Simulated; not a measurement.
# Ba2Ti2O6, PBE +U: a self-consistent calculation at fixed positions

Program: an electronic-structure code (development build), plane waves with its own PAW datasets. The cell matches entry 9014230 of the Crystallography Open Database, at 0.996 times its volume per atom.

## Input

Lengths are in Å, energies in eV and positions fractional. Keys for the starting density, mixing and convergence are left out.

```yaml
crystal:
  lattice:
    - [7.99748286, 0.0, 0.0]
    - [0.01116643, 3.99872145, 0.0]
    - [0.01116643, 0.01113647, 3.99871147]
  atoms:
    - { symbol: Ba, position: [0.0, 0.0, 0.0] }
    - { symbol: Ba, position: [0.5, 0.0, 0.0] }
    - { symbol: Ti, position: [0.244, 0.488, 0.488] }
    - { symbol: Ti, position: [0.744, 0.488, 0.488] }
    - { symbol: O, position: [0.2558, 0.5116, 0.0195] }
    - { symbol: O, position: [0.7558, 0.5116, 0.0195] }
    - { symbol: O, position: [0.00975, 0.5116, 0.5116] }
    - { symbol: O, position: [0.50975, 0.5116, 0.5116] }
    - { symbol: O, position: [0.2558, 0.0195, 0.5116] }
    - { symbol: O, position: [0.7558, 0.0195, 0.5116] }
kpoints:
  mp_grid: { grid: [3, 5, 5], shift: [0.0, 0.0, 0.0] }
magnetization:
  spin_polarized: true
scf:
  occupations: { method: cold, width: 0.0241 }
hamiltonian:
  pseudopotentials: { kind: paw }
  xc: pbe
  hubbard:
    projectors: all-electron-ortho-atomic
    sites: [{ species: Ti, l: d, u: 2.35, j: 0.6 }]
basis:
  ecutwfc: 420
```

## Result

- Free energy: -20316.0431 eV per cell, -2031.6043 eV per atom (its zero depends on the PAW datasets)
- Energy extrapolated to zero smearing: -20316.0431 eV per cell
- Valence electrons: 80
- k-points at the start of the run: 24
- Spin: collinear, with every site's spin moment under 0.01 μB

Electrons near each atom are the smooth valence density's integral over a sphere (radii in Å: Ba 1.40, Ti 1.40, O 0.95). The spheres may overlap, only waves up to 11 Å⁻¹ are summed, and the values aren't ionic charges.

| Atom | Electrons |
|---|---|
| Ba 1 | 7.46 |
| Ba 2 | 7.46 |
| Ti 3 | 11.90 |
| Ti 4 | 11.90 |
| O 5 | 5.73 |
| O 6 | 5.73 |
| O 7 | 5.73 |
| O 8 | 5.73 |
| O 9 | 5.73 |
| O 10 | 5.73 |

Long-wave Fourier components of the smooth valence density, as its integral over the cell times exp(-iG·r), in electrons:

| h k l | d, Å | Re | Im |
|---|---|---|---|
| 2 0 0 | 3.999 | -17.0 | -1.10 |
| 0 1 0 | 3.999 | -17.0 | -1.10 |
| 0 0 1 | 3.999 | -17.0 | -1.10 |
| 2 1 0 | 2.832 | 11.1 | 4.27 |
| 2 0 1 | 2.832 | 11.1 | 4.27 |
| 0 1 1 | 2.832 | 11.1 | 4.27 |
| 2 -1 0 | 2.824 | 11.0 | 0.00 |
| 2 0 -1 | 2.824 | 11.0 | 0.00 |
| 0 1 -1 | 2.824 | 11.0 | 0.00 |
| 2 1 1 | 2.315 | 13.7 | -8.48 |
| 2 -1 -1 | 2.307 | 14.0 | 2.84 |
| 2 -1 1 | 2.307 | 14.0 | -2.84 |
| 2 1 -1 | 2.307 | 14.0 | -2.84 |
| 4 0 0 | 1.999 | 29.2 | -1.87 |

This state isn't known to be the ground state.
